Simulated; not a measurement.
# Nd2Bi4Cu2N, r2SCAN: a self-consistent calculation at fixed positions

Program: an electronic-structure code (development build), plane waves with its own PAW datasets. The cell is a crystal's, with a point defect. It was generated, and needn't be a real material.

## Input

Lengths are in Å, energies in eV and positions fractional. Keys for the starting density, mixing and convergence are left out.

```yaml
crystal:
  lattice:
    - [4.617126, 0.135419, -0.045767]
    - [0.135419, 4.525692, -0.036305]
    - [-0.107413, -0.085208, 10.34638]
  atoms:
    - { symbol: Nd, position: [0.285786, 0.217922, 0.257055] }
    - { symbol: Nd, position: [0.744207, 0.77045, 0.759165] }
    - { symbol: Bi, position: [0.276512, 0.259422, 0.662937] }
    - { symbol: Bi, position: [0.774675, 0.761912, 0.373462] }
    - { symbol: Bi, position: [0.728793, 0.277441, 0.499778] }
    - { symbol: Bi, position: [0.269545, 0.743181, 0.519754] }
    - { symbol: Cu, position: [0.767863, 0.216306, 0.990608] }
    - { symbol: Cu, position: [0.217397, 0.730249, 0.020974] }
    - { symbol: "N", position: [0.441901, 0.387488, 0.852201] }
kpoints:
  mp_grid: { grid: [4, 4, 2], shift: [0.5, 0.0, 0.0] }
magnetization:
  spin_polarized: false
scf:
  occupations: { method: gaussian, width: 0.0109 }
  lower_state_search: standard
hamiltonian:
  pseudopotentials: { kind: paw }
  xc: r2scan
basis:
  ecutwfc: 500
```

## Result

- Free energy: -77965.3417 eV per cell, -8662.8157 eV per atom (its zero depends on the PAW datasets)
- Energy extrapolated to zero smearing: -77965.3401 eV per cell
- Valence electrons: 131
- k-points at the start of the run: 16
- Spin: not polarised

Electrons near each atom are the smooth valence density's integral over a sphere (radii in Å: Nd 1.40, Bi 1.40, Cu 1.40, N 1.02). The spheres may overlap, only waves up to 11 Å⁻¹ are summed, and the values aren't ionic charges.

| Atom | Electrons |
|---|---|
| Nd 1 | 11.51 |
| Nd 2 | 11.56 |
| Bi 3 | 13.31 |
| Bi 4 | 13.32 |
| Bi 5 | 13.40 |
| Bi 6 | 13.35 |
| Cu 7 | 18.13 |
| Cu 8 | 18.04 |
| N 9 | 4.64 |

Long-wave Fourier components of the smooth valence density, as its integral over the cell times exp(-iG·r), in electrons:

| h k l | d, Å | Re | Im |
|---|---|---|---|
| 0 0 1 | 10.344 | -5.18 | 6.21 |
| 0 0 2 | 5.172 | 29.4 | 2.39 |
| 1 0 0 | 4.610 | -4.21 | -1.04 |
| 0 1 0 | 4.519 | -0.79 | -2.21 |
| 1 0 -1 | 4.242 | 7.71 | 3.07 |
| 1 0 1 | 4.181 | 3.18 | -6.17 |
| 0 1 -1 | 4.165 | -1.04 | 1.43 |
| 0 1 1 | 4.118 | 4.19 | -6.34 |
| 1 0 -2 | 3.475 | 30.0 | 6.34 |
| 0 0 3 | 3.448 | 23.9 | -4.23 |
| 0 1 -2 | 3.429 | 4.63 | 4.55 |
| 1 0 2 | 3.409 | -17.2 | 3.57 |
| 0 1 2 | 3.377 | -8.31 | 3.65 |
| 1 1 0 | 3.327 | 17.0 | 13.4 |

This state isn't known to be the ground state.
